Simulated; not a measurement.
# Bi4Co2, PBE: a self-consistent calculation at fixed positions

Program: an electronic-structure code (development build), plane waves with its own PAW datasets. The cell is a known structure type with other elements put in, then strained and with its atoms displaced. It was generated, and needn't be a real material.

## Input

Lengths are in Å, energies in eV and positions fractional. Keys for the starting density, mixing and convergence are left out.

```yaml
crystal:
  lattice:
    - [-0.044742, 4.115227, 0.058834]
    - [6.507955, -2.124674, 0.121566]
    - [1.125189, -0.089529, -5.2892]
  atoms:
    - { symbol: Bi, position: [0.204911, 0.323342, 0.68374] }
    - { symbol: Bi, position: [0.850867, 0.695577, 0.325333] }
    - { symbol: Bi, position: [0.632978, 0.192984, 0.17561] }
    - { symbol: Bi, position: [0.446868, 0.826621, 0.827473] }
    - { symbol: Co, position: [0.224287, 0.450205, 0.189642] }
    - { symbol: Co, position: [0.716875, 0.557967, 0.723918] }
kpoints:
  mp_grid: { grid: [5, 3, 4], shift: [0.5, 0.5, 0.0] }
magnetization:
  spin_polarized: false
scf:
  occupations: { method: fermi_dirac }
  lower_state_search: "off"
hamiltonian:
  pseudopotentials: { kind: paw }
  xc: pbe
basis:
  ecutwfc: 420
```

## Result

- Free energy: -59835.4632 eV per cell, -9972.5772 eV per atom (its zero depends on the PAW datasets)
- Energy extrapolated to zero smearing: -59835.3828 eV per cell
- Valence electrons: 94
- k-points at the start of the run: 31
- Spin: not polarised

Electrons near each atom are the smooth valence density's integral over a sphere (radii in Å: Bi 1.40, Co 1.39). The spheres may overlap, only waves up to 11 Å⁻¹ are summed, and the values aren't ionic charges.

| Atom | Electrons |
|---|---|
| Bi 1 | 13.04 |
| Bi 2 | 13.05 |
| Bi 3 | 12.86 |
| Bi 4 | 12.83 |
| Co 5 | 16.69 |
| Co 6 | 17.29 |

Long-wave Fourier components of the smooth valence density, as its integral over the cell times exp(-iG·r), in electrons:

| h k l | d, Å | Re | Im |
|---|---|---|---|
| 0 1 0 | 6.375 | -29.4 | 0.72 |
| 0 0 1 | 5.312 | 3.84 | 1.07 |
| 0 1 1 | 4.512 | -4.16 | -4.06 |
| 1 -1 0 | 3.932 | 6.28 | 3.75 |
| 1 0 0 | 3.897 | -8.01 | 2.48 |
| 0 1 -1 | 3.754 | 12.7 | -2.46 |
| 1 -1 -1 | 3.297 | -15.1 | 0.50 |
| 0 2 0 | 3.187 | -2.39 | 1.68 |
| 1 0 1 | 3.186 | -11.4 | -14.1 |
| 1 0 -1 | 3.100 | -4.49 | 3.60 |
| 1 -1 1 | 3.039 | -7.02 | 16.5 |
| 0 2 1 | 2.987 | -3.08 | 6.78 |
| 1 -2 0 | 2.978 | -28.5 | -3.28 |
| 1 1 0 | 2.933 | -20.1 | 1.45 |

This state isn't known to be the ground state.
